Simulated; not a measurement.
# CoS4SnCu2, PBEsol +U: a self-consistent calculation at fixed positions

Program: an electronic-structure code (development build), plane waves with its own PAW datasets. The cell is a known structure type with other elements put in, then strained and with its atoms displaced. It was generated, and needn't be a real material.

## Input

Lengths are in Å, energies in eV and positions fractional. Keys for the starting density, mixing and convergence are left out.

```yaml
crystal:
  lattice:
    - [8.7e-05, 5.430251, 0.001244]
    - [5.443892, 8.7e-05, 0.005192]
    - [2.716807, 2.713927, -5.437661]
  atoms:
    - { symbol: Co, position: [0.990054, 0.955671, 0.012485] }
    - { symbol: S, position: [0.395776, 0.37259, 0.728035] }
    - { symbol: S, position: [0.642784, 0.09479, 0.271977] }
    - { symbol: S, position: [0.909165, 0.84987, 0.730728] }
    - { symbol: S, position: [0.122429, 0.651262, 0.261665] }
    - { symbol: Sn, position: [0.498966, 0.497517, 0.989955] }
    - { symbol: Cu, position: [0.762144, 0.261022, 0.466175] }
    - { symbol: Cu, position: [0.251273, 0.776374, 0.487867] }
kpoints:
  mp_grid: { grid: [4, 4, 4], shift: [0.0, 0.5, 0.0] }
magnetization:
  spin_polarized: true
  magnetic_field: 3.19
scf:
  occupations: { method: fermi_dirac, width: 0.0566 }
hamiltonian:
  pseudopotentials: { kind: paw }
  xc: pbesol
  hubbard:
    projectors: all-electron-ortho-atomic
    sites:
      - { species: Co, l: d, u_eff: 6.45 }
      - { species: Cu, l: d, u_eff: 6.39 }
basis:
  ecutwfc: 420
```

## Result

- Free energy: -27758.5009 eV per cell, -3469.8126 eV per atom (its zero depends on the PAW datasets)
- Energy extrapolated to zero smearing: -27758.5009 eV per cell
- Valence electrons: 93
- k-points at the start of the run: 32
- Spin: collinear
- Total spin moment of the cell: about 3.0 μB

Electrons near each atom are the smooth valence density's integral over a sphere (radii in Å: Co 1.39, S 1.32, Sn 1.40, Cu 1.40). The spheres may overlap, only waves up to 11 Å⁻¹ are summed, and the values aren't ionic charges. The spin moments are the program's own, from other spheres that don't overlap.

| Atom | Electrons | Spin moment, μB |
|---|---|---|
| Co 1 | 16.32 | 2.51 |
| S 2 | 5.38 | 0.03 |
| S 3 | 5.49 | 0.02 |
| S 4 | 5.55 | 0.02 |
| S 5 | 5.49 | 0.03 |
| Sn 6 | 12.28 | 0.01 |
| Cu 7 | 18.78 | 0.01 |
| Cu 8 | 19.08 | 0.02 |

Long-wave Fourier components of the smooth valence density, as its integral over the cell times exp(-iG·r), in electrons:

| h k l | d, Å | Re | Im |
|---|---|---|---|
| 0 0 1 | 5.441 | -9.98 | -5.43 |
| 0 1 0 | 4.872 | 5.55 | 5.20 |
| 0 1 1 | 4.865 | 0.20 | 0.51 |
| 1 0 0 | 4.860 | 5.65 | 0.90 |
| 1 0 1 | 4.858 | 5.91 | -1.27 |
| 1 1 1 | 3.845 | -9.23 | 3.55 |
| 1 -1 0 | 3.845 | -8.92 | -6.88 |
| 1 1 0 | 3.142 | 50.4 | 10.9 |
| 1 -1 1 | 3.141 | 51.2 | 14.2 |
| 1 -1 -1 | 3.138 | 48.4 | -15.1 |
| 1 1 2 | 3.137 | 49.5 | -3.74 |
| 0 1 -1 | 3.021 | 3.61 | 5.60 |
| 1 0 -1 | 3.017 | 1.08 | 2.78 |
| 0 1 2 | 3.016 | 9.49 | 0.81 |

This state isn't known to be the ground state.
